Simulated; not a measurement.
# Be2O2, a composed functional: a self-consistent calculation at fixed positions

Program: an electronic-structure code (development build), plane waves with its own PAW datasets. The cell matches entry 9015790 of the Crystallography Open Database, at 1.010 times its volume per atom.

## Input

Lengths are in Å, energies in eV and positions fractional. Keys for the starting density, mixing and convergence are left out.

```yaml
crystal:
  lattice:
    - [2.70881601, 0.0, 0.0]
    - [-1.354408, 2.34590168, 0.0]
    - [0.0, 0.0, 4.39909232]
  atoms:
    - { symbol: Be, position: [0.33333, 0.66667, 0.0] }
    - { symbol: Be, position: [0.66666, 0.33333, 0.5] }
    - { symbol: O, position: [0.33333, 0.66667, 0.3773] }
    - { symbol: O, position: [0.66666, 0.33333, 0.8773] }
kpoints:
  mp_grid: { grid: [8, 8, 4], shift: [0.0, 0.0, 0.0] }
magnetization:
  spin_polarized: false
scf:
  occupations: { method: cold, width: 0.1727 }
  lower_state_search: "off"
hamiltonian:
  pseudopotentials: { kind: paw }
  xc: { exchange: rpbe, correlation: none }
basis:
  ecutwfc: 420
```

## Result

- Free energy: -1309.4697 eV per cell, -327.3674 eV per atom (its zero depends on the PAW datasets)
- Energy extrapolated to zero smearing: -1309.4697 eV per cell
- Valence electrons: 16
- k-points at the start of the run: 30
- Spin: not polarised

Electrons near each atom are the smooth valence density's integral over a sphere (radii in Å: Be 1.31, O 0.95). The spheres may overlap, only waves up to 11 Å⁻¹ are summed, and the values aren't ionic charges.

| Atom | Electrons |
|---|---|
| Be 1 | 4.33 |
| Be 2 | 4.33 |
| O 3 | 5.96 |
| O 4 | 5.96 |

Long-wave Fourier components of the smooth valence density, as its integral over the cell times exp(-iG·r), in electrons:

| h k l | d, Å | Re | Im |
|---|---|---|---|
| 1 0 0 | 2.346 | -4.04 | 0.00 |
| 1 -1 0 | 2.346 | -4.04 | 0.00 |
| 0 1 0 | 2.346 | -4.04 | 0.00 |
| 0 0 2 | 2.200 | 0.58 | 7.06 |
| 1 0 1 | 2.070 | -3.94 | 3.81 |
| 1 0 -1 | 2.070 | 3.94 | 3.81 |
| 1 -1 1 | 2.070 | 3.94 | -3.81 |
| 1 -1 -1 | 2.070 | -3.94 | -3.81 |
| 0 1 1 | 2.070 | 3.94 | -3.81 |
| 0 1 -1 | 2.070 | -3.94 | -3.81 |
| 1 -1 2 | 1.605 | -0.07 | -2.10 |
| 1 -1 -2 | 1.605 | -0.07 | 2.10 |
| 0 1 2 | 1.605 | -0.07 | -2.10 |
| 0 1 -2 | 1.605 | -0.07 | 2.10 |

This state isn't known to be the ground state.
